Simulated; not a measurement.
# Mg2H4, a composed functional: a self-consistent calculation at fixed positions

Program: an electronic-structure code (development build), plane waves with its own PAW datasets. The cell is strained, with displaced atoms. It was generated, and needn't be a real material.

## Input

Lengths are in Å, energies in eV and positions fractional. Keys for the starting density, mixing and convergence are left out.

```yaml
crystal:
  lattice:
    - [4.699089, -0.159971, 0.002398]
    - [-0.159971, 4.671865, 0.204871]
    - [0.001588, 0.135651, 2.990446]
  atoms:
    - { symbol: Mg, position: [0.007686, 0.012735, 0.962848] }
    - { symbol: Mg, position: [0.541914, 0.512882, 0.509847] }
    - { symbol: H, position: [0.321491, 0.317262, 0.006441] }
    - { symbol: H, position: [0.185482, 0.791148, 0.501543] }
    - { symbol: H, position: [0.683975, 0.681384, 0.013566] }
    - { symbol: H, position: [0.794142, 0.178046, 0.479671] }
kpoints:
  mp_grid: { grid: [3, 3, 4], shift: [0, 0, 0] }
magnetization:
  spin_polarized: false
scf:
  occupations: { method: fermi_dirac, width: 0.0273 }
hamiltonian:
  pseudopotentials: { kind: paw }
  xc: { preset: r2scan0, exx: 0.392 }
basis:
  ecutwfc: 500
```

## Result

The hybrid ran on the mesh above. Its free energy and density were then corrected to a 4×4×6 mesh, by adding the change that an r2SCAN run showed between the two meshes.

- Free energy: -3917.2476 eV per cell, -652.8746 eV per atom (its zero depends on the PAW datasets)
- Valence electrons: 24
- k-points at the start of the run: 19
- Spin: not polarised

Electrons near each atom are the smooth valence density's integral over a sphere (radii in Å: Mg 1.40, H 0.66). The spheres may overlap, only waves up to 11 Å⁻¹ are summed, and the values aren't ionic charges.

| Atom | Electrons |
|---|---|
| Mg 1 | 8.93 |
| Mg 2 | 9.04 |
| H 3 | 0.69 |
| H 4 | 0.67 |
| H 5 | 0.74 |
| H 6 | 0.69 |

Long-wave Fourier components of the smooth valence density, as its integral over the cell times exp(-iG·r), in electrons:

| h k l | d, Å | Re | Im |
|---|---|---|---|
| 1 0 0 | 4.691 | 0.12 | 1.77 |
| 0 1 0 | 4.650 | -0.12 | 0.06 |
| 1 -1 0 | 3.421 | 15.2 | -1.13 |
| 1 1 0 | 3.195 | 14.5 | -3.10 |
| 0 0 1 | 2.982 | -0.13 | 1.87 |
| 0 1 1 | 2.618 | 11.9 | 0.06 |
| 1 0 1 | 2.523 | 11.6 | -0.89 |
| 1 0 -1 | 2.510 | 11.4 | -3.14 |
| 0 1 -1 | 2.414 | 11.4 | -2.11 |
| 2 0 0 | 2.345 | 10.0 | -3.91 |
| 0 2 0 | 2.325 | 10.7 | -2.23 |
| 1 -1 -1 | 2.320 | 2.15 | -0.55 |
| 1 1 1 | 2.254 | -1.60 | 2.91 |
| 1 -1 1 | 2.182 | 2.07 | 2.99 |

This state isn't known to be the ground state.
